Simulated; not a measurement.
# F6SiK, a composed functional: a self-consistent calculation at fixed positions

Program: an electronic-structure code (development build), plane waves with its own PAW datasets. The cell is a known structure type with other elements put in, at an estimated volume. It was generated, and needn't be a real material.

## Input

Lengths are in Å, energies in eV and positions fractional. Keys for the starting density, mixing and convergence are left out.

```yaml
crystal:
  lattice:
    - [3.546252, 2.047434, 2.306943]
    - [-3.546252, 2.047434, 2.306943]
    - [0.0, -4.094858, 2.306943]
  atoms:
    - { symbol: F, position: [0.2515, 0.9227, 0.2515] }
    - { symbol: F, position: [0.2515, 0.2515, 0.9227] }
    - { symbol: F, position: [0.9227, 0.2515, 0.2515] }
    - { symbol: F, position: [0.7485, 0.0773, 0.7485] }
    - { symbol: F, position: [0.0773, 0.7485, 0.7485] }
    - { symbol: F, position: [0.7485, 0.7485, 0.0773] }
    - { symbol: Si, position: [0.0, 0.0, 0.0] }
    - { symbol: K, position: [0.5, 0.5, 0.5] }
kpoints:
  mp_grid: { grid: [4, 4, 4], shift: [0.5, 0.5, 0.5] }
magnetization:
  spin_polarized: false
scf:
  occupations: { method: fermi_dirac }
  lower_state_search: "off"
hamiltonian:
  pseudopotentials: { kind: paw }
  xc: { exchange: r2scan, correlation: pbesol }
basis:
  ecutwfc: 500
```

## Result

- Free energy: -7060.7607 eV per cell, -882.5951 eV per atom (its zero depends on the PAW datasets)
- Energy extrapolated to zero smearing: -7060.6504 eV per cell
- Valence electrons: 55
- k-points at the start of the run: 10
- Spin: not polarised

Electrons near each atom are the smooth valence density's integral over a sphere (radii in Å: F 0.96, Si 1.40, K 1.40). The spheres may overlap, only waves up to 11 Å⁻¹ are summed, and the values aren't ionic charges.

| Atom | Electrons |
|---|---|
| F 1 | 6.79 |
| F 2 | 6.79 |
| F 3 | 6.79 |
| F 4 | 6.79 |
| F 5 | 6.79 |
| F 6 | 6.79 |
| Si 7 | 8.68 |
| K 8 | 7.84 |

Long-wave Fourier components of the smooth valence density, as its integral over the cell times exp(-iG·r), in electrons:

| h k l | d, Å | Re | Im |
|---|---|---|---|
| 0 0 1 | 4.594 | 6.22 | 0.00 |
| 0 1 0 | 4.594 | 6.22 | 0.00 |
| 1 0 0 | 4.594 | 6.22 | 0.00 |
| 1 -1 0 | 3.546 | 7.62 | 0.00 |
| 0 1 -1 | 3.546 | 7.62 | 0.00 |
| 1 0 -1 | 3.546 | 7.62 | 0.00 |
| 0 1 1 | 3.015 | 5.01 | 0.00 |
| 1 0 1 | 3.015 | 5.01 | 0.00 |
| 1 1 0 | 3.015 | 5.01 | 0.00 |
| 1 -1 1 | 2.807 | 5.35 | 0.00 |
| 1 -1 -1 | 2.807 | 5.35 | 0.00 |
| 1 1 -1 | 2.807 | 5.35 | 0.00 |
| 1 1 1 | 2.307 | -28.0 | 0.00 |
| 0 0 2 | 2.297 | -9.15 | 0.00 |

This state isn't known to be the ground state.
